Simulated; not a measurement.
# Li4In4S8, r2SCAN: a self-consistent calculation at fixed positions

Program: an electronic-structure code (development build), plane waves with its own PAW datasets. The cell matches entry 1508502 of the Crystallography Open Database, at 1.047 times its volume per atom.

## Input

Lengths are in Å, energies in eV and positions fractional. Keys for the starting density, mixing and convergence are left out.

```yaml
crystal:
  lattice:
    - [6.574146, 0.0, 0.0]
    - [0.0, 6.993535, 0.0]
    - [0.0, 0.0, 8.174525]
  atoms:
    - { symbol: Li, position: [0.5744, 0.0912, 0.3879] }
    - { symbol: Li, position: [0.5744, 0.5912, 0.1121] }
    - { symbol: Li, position: [0.0744, 0.9088, 0.6121] }
    - { symbol: Li, position: [0.0744, 0.4088, 0.8879] }
    - { symbol: In, position: [0.0625, 0.41946, 0.37442] }
    - { symbol: In, position: [0.0625, 0.91946, 0.12558] }
    - { symbol: In, position: [0.5625, 0.58054, 0.62558] }
    - { symbol: In, position: [0.5625, 0.08054, 0.87442] }
    - { symbol: S, position: [0.1882, 0.5842, 0.1263] }
    - { symbol: S, position: [0.1882, 0.0842, 0.3737] }
    - { symbol: S, position: [0.6882, 0.4158, 0.8737] }
    - { symbol: S, position: [0.6882, 0.9158, 0.6263] }
    - { symbol: S, position: [0.6821, 0.4198, 0.3704] }
    - { symbol: S, position: [0.6821, 0.9198, 0.1296] }
    - { symbol: S, position: [0.1821, 0.5802, 0.6296] }
    - { symbol: S, position: [0.1821, 0.0802, 0.8704] }
kpoints:
  mp_grid: { grid: [3, 3, 3], shift: [0.0, 0.0, 0.0] }
magnetization:
  spin_polarized: false
scf:
  occupations: { method: fermi_dirac }
  lower_state_search: "off"
hamiltonian:
  pseudopotentials: { kind: paw }
  xc: r2scan
basis:
  ecutwfc: 500
```

## Result

- Free energy: -30532.3836 eV per cell, -1908.2740 eV per atom (its zero depends on the PAW datasets)
- Energy extrapolated to zero smearing: -30532.3836 eV per cell
- Valence electrons: 112
- k-points at the start of the run: 8
- Spin: not polarised

Electrons near each atom are the smooth valence density's integral over a sphere (radii in Å: Li 1.40, In 1.40, S 1.32). The spheres may overlap, only waves up to 11 Å⁻¹ are summed, and the values aren't ionic charges.

| Atom | Electrons |
|---|---|
| Li 1 | 2.78 |
| Li 2 | 2.78 |
| Li 3 | 2.78 |
| Li 4 | 2.78 |
| In 5 | 11.46 |
| In 6 | 11.46 |
| In 7 | 11.46 |
| In 8 | 11.46 |
| S 9 | 5.38 |
| S 10 | 5.38 |
| S 11 | 5.38 |
| S 12 | 5.38 |
| S 13 | 5.37 |
| S 14 | 5.37 |
| S 15 | 5.37 |
| S 16 | 5.37 |

Long-wave Fourier components of the smooth valence density, as its integral over the cell times exp(-iG·r), in electrons:

| h k l | d, Å | Re | Im |
|---|---|---|---|
| 0 1 1 | 5.314 | 19.6 | 0.00 |
| 0 1 -1 | 5.314 | 19.6 | 0.00 |
| 1 0 1 | 5.123 | -8.41 | -21.0 |
| 1 0 -1 | 5.123 | 8.41 | 21.0 |
| 1 1 1 | 4.133 | 3.59 | 8.60 |
| 1 1 -1 | 4.133 | 3.59 | 8.60 |
| 1 -1 1 | 4.133 | -3.59 | -8.60 |
| 1 -1 -1 | 4.133 | -3.59 | -8.60 |
| 0 0 2 | 4.087 | -0.07 | 0.00 |
| 0 1 2 | 3.529 | 34.2 | 0.00 |
| 0 1 -2 | 3.529 | -34.2 | 0.00 |
| 0 2 0 | 3.497 | 34.9 | 0.00 |
| 2 0 0 | 3.287 | 10.4 | -47.1 |
| 0 2 1 | 3.215 | 14.2 | 0.00 |

This state isn't known to be the ground state.
